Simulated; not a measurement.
# As2F6Pb, r2SCAN: a self-consistent calculation at fixed positions

Program: an electronic-structure code (development build), plane waves with its own PAW datasets. The cell is a known structure type with other elements put in, at an estimated volume. It was generated, and needn't be a real material.

## Input

Lengths are in Å, energies in eV and positions fractional. Keys for the starting density, mixing and convergence are left out.

```yaml
crystal:
  lattice:
    - [2.741699, 4.74876, 0.0]
    - [-2.741699, 4.74876, 0.0]
    - [0.0, 0.0, 5.563093]
  atoms:
    - { symbol: As, position: [0.6667, 0.6666, 0.5] }
    - { symbol: F, position: [0.38, 0.62, 0.29] }
    - { symbol: F, position: [0.0, 0.38, 0.29] }
    - { symbol: F, position: [0.62, 0.0, 0.29] }
    - { symbol: F, position: [0.0, 0.62, 0.71] }
    - { symbol: F, position: [0.62, 0.38, 0.71] }
    - { symbol: F, position: [0.38, 0.0, 0.71] }
    - { symbol: Pb, position: [0.0, 0.0, 0.0] }
    - { symbol: As, position: [0.3333, 0.3334, 0.5] }
kpoints:
  mp_grid: { grid: [4, 4, 3], shift: [0.0, 0.0, 0.0] }
magnetization:
  spin_polarized: false
scf:
  occupations: { method: fermi_dirac }
  lower_state_search: "off"
hamiltonian:
  pseudopotentials: { kind: paw }
  xc: r2scan
basis:
  ecutwfc: 500
```

## Result

- Free energy: -26503.2982 eV per cell, -2944.8109 eV per atom (its zero depends on the PAW datasets)
- Energy extrapolated to zero smearing: -26503.2383 eV per cell
- Valence electrons: 86
- k-points at the start of the run: 17
- Spin: not polarised

Electrons near each atom are the smooth valence density's integral over a sphere (radii in Å: As 1.40, F 0.96, Pb 1.40). The spheres may overlap, only waves up to 11 Å⁻¹ are summed, and the values aren't ionic charges.

| Atom | Electrons |
|---|---|
| As 1 | 14.05 |
| F 2 | 6.72 |
| F 3 | 6.72 |
| F 4 | 6.72 |
| F 5 | 6.72 |
| F 6 | 6.72 |
| F 7 | 6.72 |
| Pb 8 | 11.78 |
| As 9 | 14.05 |

Long-wave Fourier components of the smooth valence density, as its integral over the cell times exp(-iG·r), in electrons:

| h k l | d, Å | Re | Im |
|---|---|---|---|
| 0 0 1 | 5.563 | -24.1 | 0.00 |
| 0 1 0 | 4.749 | -7.74 | 0.00 |
| 1 1 0 | 4.749 | -7.72 | 0.00 |
| 1 0 0 | 4.749 | -7.72 | 0.00 |
| 0 1 1 | 3.612 | 21.0 | 0.00 |
| 0 1 -1 | 3.612 | 21.0 | 0.00 |
| 1 1 1 | 3.612 | 21.0 | 0.00 |
| 1 1 -1 | 3.612 | 21.0 | 0.00 |
| 1 0 1 | 3.612 | 21.0 | 0.00 |
| 1 0 -1 | 3.612 | 21.0 | 0.00 |
| 0 0 2 | 2.781 | -1.84 | 0.00 |
| 1 2 0 | 2.742 | 11.0 | 0.00 |
| 1 -1 0 | 2.742 | 11.0 | 0.00 |
| 2 1 0 | 2.742 | 11.0 | 0.00 |

This state isn't known to be the ground state.
